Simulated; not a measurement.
# B2Se2Ga2, a composed functional: a self-consistent calculation at fixed positions

Program: an electronic-structure code (development build), plane waves with its own PAW datasets. The cell is a known structure type with other elements put in, at an estimated volume. It was generated, and needn't be a real material.

## Input

Lengths are in Å, energies in eV and positions fractional. Keys for the starting density, mixing and convergence are left out.

```yaml
crystal:
  lattice:
    - [3.706483, 0.0, 0.0]
    - [0.0, 3.706483, 0.0]
    - [0.0, 0.0, 6.627066]
  atoms:
    - { symbol: B, position: [0.25, 0.25, 0.18833] }
    - { symbol: B, position: [0.75, 0.75, 0.81167] }
    - { symbol: Se, position: [0.25, 0.25, 0.63272] }
    - { symbol: Se, position: [0.75, 0.75, 0.36728] }
    - { symbol: Ga, position: [0.75, 0.25, 0.0] }
    - { symbol: Ga, position: [0.25, 0.75, 0.0] }
kpoints:
  mp_grid: { grid: [3, 3, 2], shift: [0, 0, 0] }
magnetization:
  spin_polarized: false
scf:
  occupations: { method: fermi_dirac }
hamiltonian:
  pseudopotentials: { kind: paw }
  xc:
    exchange: pbe
    correlation: pbe
    exx: { coeff: 0.448, omega: 0.119 }
basis:
  ecutwfc: 420
```

## Result

The hybrid ran on the mesh above. Its free energy and density were then corrected to a 5×5×3 mesh, by adding the change that a PBE run showed between the two meshes.

- Free energy: -18815.4147 eV per cell, -3135.9025 eV per atom (its zero depends on the PAW datasets)
- Valence electrons: 64
- k-points at the start of the run: 6
- Spin: not polarised

Electrons near each atom are the smooth valence density's integral over a sphere (radii in Å: B 1.15, Se 1.40, Ga 1.40). The spheres may overlap, only waves up to 11 Å⁻¹ are summed, and the values aren't ionic charges.

| Atom | Electrons |
|---|---|
| B 1 | 2.51 |
| B 2 | 2.51 |
| Se 3 | 14.75 |
| Se 4 | 14.75 |
| Ga 5 | 12.50 |
| Ga 6 | 12.50 |

Long-wave Fourier components of the smooth valence density, as its integral over the cell times exp(-iG·r), in electrons:

| h k l | d, Å | Re | Im |
|---|---|---|---|
| 0 0 1 | 6.627 | 5.95 | 0.00 |
| 0 0 2 | 3.313 | 14.8 | 0.00 |
| 0 1 1 | 3.235 | 14.1 | 0.00 |
| 0 1 -1 | 3.235 | -14.1 | 0.00 |
| 1 0 1 | 3.235 | 14.1 | 0.00 |
| 1 0 -1 | 3.235 | -14.1 | 0.00 |
| 1 1 0 | 2.621 | -4.78 | 0.00 |
| 1 -1 0 | 2.621 | 4.78 | 0.00 |
| 0 1 2 | 2.470 | -20.0 | 0.00 |
| 0 1 -2 | 2.470 | 20.0 | 0.00 |
| 1 0 2 | 2.470 | -20.0 | 0.00 |
| 1 0 -2 | 2.470 | 20.0 | 0.00 |
| 1 1 1 | 2.437 | 27.7 | 0.00 |
| 1 1 -1 | 2.437 | 27.7 | 0.00 |

This state isn't known to be the ground state.
